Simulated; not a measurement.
# Co3Ba3Br6, PBE: a self-consistent calculation at fixed positions

Program: an electronic-structure code (development build), plane waves with its own PAW datasets. The cell is a known structure type with other elements put in, at an estimated volume. It was generated, and needn't be a real material.

## Input

Lengths are in Å, energies in eV and positions fractional. Keys for the starting density, mixing and convergence are left out.

```yaml
crystal:
  lattice:
    - [7.036866, 0.0, 0.0]
    - [-3.518433, 6.094106, 0.0]
    - [0.0, 0.0, 8.095403]
  atoms:
    - { symbol: Co, position: [0.5, 0.0, 0.3333] }
    - { symbol: Co, position: [0.0, 0.5, 0.66663] }
    - { symbol: Co, position: [0.5, 0.5, 0.99997] }
    - { symbol: Ba, position: [0.65, 0.0, 0.8333] }
    - { symbol: Ba, position: [0.0, 0.65, 0.16663] }
    - { symbol: Ba, position: [0.35, 0.35, 0.49997] }
    - { symbol: Br, position: [0.41, 0.19, 0.15] }
    - { symbol: Br, position: [0.81, 0.22, 0.48333] }
    - { symbol: Br, position: [0.78, 0.59, 0.81667] }
    - { symbol: Br, position: [0.19, 0.41, 0.85] }
    - { symbol: Br, position: [0.22, 0.81, 0.51667] }
    - { symbol: Br, position: [0.59, 0.78, 0.18333] }
kpoints:
  mp_grid: { grid: [3, 3, 3], shift: [0.0, 0.0, 0.0] }
magnetization:
  spin_polarized: false
scf:
  occupations: { method: fermi_dirac }
  lower_state_search: "off"
hamiltonian:
  pseudopotentials: { kind: paw }
  xc: pbe
basis:
  ecutwfc: 420
```

## Result

- Free energy: -49933.3136 eV per cell, -4161.1095 eV per atom (its zero depends on the PAW datasets)
- Energy extrapolated to zero smearing: -49933.1039 eV per cell
- Valence electrons: 123
- k-points at the start of the run: 8
- Spin: not polarised

Electrons near each atom are the smooth valence density's integral over a sphere (radii in Å: Co 1.39, Ba 1.40, Br 1.40). The spheres may overlap, only waves up to 11 Å⁻¹ are summed, and the values aren't ionic charges.

| Atom | Electrons |
|---|---|
| Co 1 | 17.10 |
| Co 2 | 17.10 |
| Co 3 | 17.10 |
| Ba 4 | 7.36 |
| Ba 5 | 7.36 |
| Ba 6 | 7.36 |
| Br 7 | 6.32 |
| Br 8 | 6.32 |
| Br 9 | 6.32 |
| Br 10 | 6.32 |
| Br 11 | 6.32 |
| Br 12 | 6.32 |

Long-wave Fourier components of the smooth valence density, as its integral over the cell times exp(-iG·r), in electrons:

| h k l | d, Å | Re | Im |
|---|---|---|---|
| 0 1 0 | 6.094 | -20.2 | 0.00 |
| 1 0 0 | 6.094 | -20.2 | 0.00 |
| 1 -1 0 | 6.094 | -20.2 | 0.00 |
| 0 1 1 | 4.869 | -11.9 | -20.5 |
| 0 1 -1 | 4.869 | -19.6 | 33.9 |
| 1 0 1 | 4.869 | -19.6 | 33.9 |
| 1 0 -1 | 4.869 | -11.9 | -20.5 |
| 1 -1 1 | 4.869 | 23.7 | 0.00 |
| 1 -1 -1 | 4.869 | 39.1 | -0.01 |
| 2 -1 0 | 3.518 | -23.9 | -8.87 |
| 1 1 0 | 3.518 | -23.9 | 8.87 |
| 1 -2 0 | 3.518 | -23.9 | 8.87 |
| 0 1 2 | 3.372 | -8.69 | 15.0 |
| 0 1 -2 | 3.372 | -16.9 | -29.3 |

This state isn't known to be the ground state.
